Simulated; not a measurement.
# Ba2P2Ag2, r2SCAN: a self-consistent calculation at fixed positions

Program: an electronic-structure code (development build), plane waves with its own PAW datasets. The cell is strained, with displaced atoms. It was generated, and needn't be a real material.

## Input

Lengths are in Å, energies in eV and positions fractional. Keys for the starting density, mixing and convergence are left out.

```yaml
crystal:
  lattice:
    - [2.252097, 3.765612, 0.109221]
    - [-2.381333, 3.840227, 0.036265]
    - [0.143251, 0.16493, 8.783254]
  atoms:
    - { symbol: Ba, position: [0.952732, 0.95341, 0.008393] }
    - { symbol: Ba, position: [0.994456, 0.067581, 0.470626] }
    - { symbol: P, position: [0.330867, 0.3289, 0.242831] }
    - { symbol: P, position: [0.639346, 0.703492, 0.733989] }
    - { symbol: Ag, position: [0.27419, 0.425973, 0.787106] }
    - { symbol: Ag, position: [0.771186, 0.663492, 0.256893] }
kpoints:
  mp_grid: { grid: [5, 5, 2], shift: [0.5, 0.0, 0.0] }
magnetization:
  spin_polarized: false
scf:
  occupations: { method: fermi_dirac, width: 0.0465 }
  lower_state_search: "off"
hamiltonian:
  pseudopotentials: { kind: paw }
  xc: r2scan
basis:
  ecutwfc: 500
```

## Result

- Free energy: -28658.5410 eV per cell, -4776.4235 eV per atom (its zero depends on the PAW datasets)
- Energy extrapolated to zero smearing: -28658.5410 eV per cell
- Valence electrons: 68
- k-points at the start of the run: 26
- Spin: not polarised

Electrons near each atom are the smooth valence density's integral over a sphere (radii in Å: Ba 1.40, P 1.39, Ag 1.40). The spheres may overlap, only waves up to 11 Å⁻¹ are summed, and the values aren't ionic charges.

| Atom | Electrons |
|---|---|
| Ba 1 | 7.44 |
| Ba 2 | 7.40 |
| P 3 | 4.74 |
| P 4 | 4.44 |
| Ag 5 | 18.17 |
| Ag 6 | 18.35 |

Long-wave Fourier components of the smooth valence density, as the integral over the cell of the density times exp(-iG·r), in electrons:

| h k l | d, Å | Re | Im |
|---|---|---|---|
| 0 0 1 | 8.775 | 3.27 | -2.43 |
| 0 0 2 | 4.388 | -24.7 | 8.86 |
| 0 1 0 | 4.015 | -13.6 | 5.64 |
| 1 0 0 | 3.895 | 6.35 | 1.35 |
| 1 1 0 | 3.799 | -12.3 | 9.01 |
| 0 1 -1 | 3.662 | -15.6 | 6.40 |
| 0 1 1 | 3.639 | 10.9 | -4.71 |
| 1 0 1 | 3.625 | 22.9 | -8.46 |
| 1 1 1 | 3.537 | -15.2 | 15.5 |
| 1 0 -1 | 3.499 | -23.8 | 2.32 |
| 1 1 -1 | 3.438 | 13.7 | 0.00 |
| 1 0 2 | 2.984 | 13.1 | 0.52 |
| 0 1 -2 | 2.974 | 21.5 | -1.40 |
| 0 1 2 | 2.950 | 26.0 | -10.7 |

This state isn't known to be the ground state.
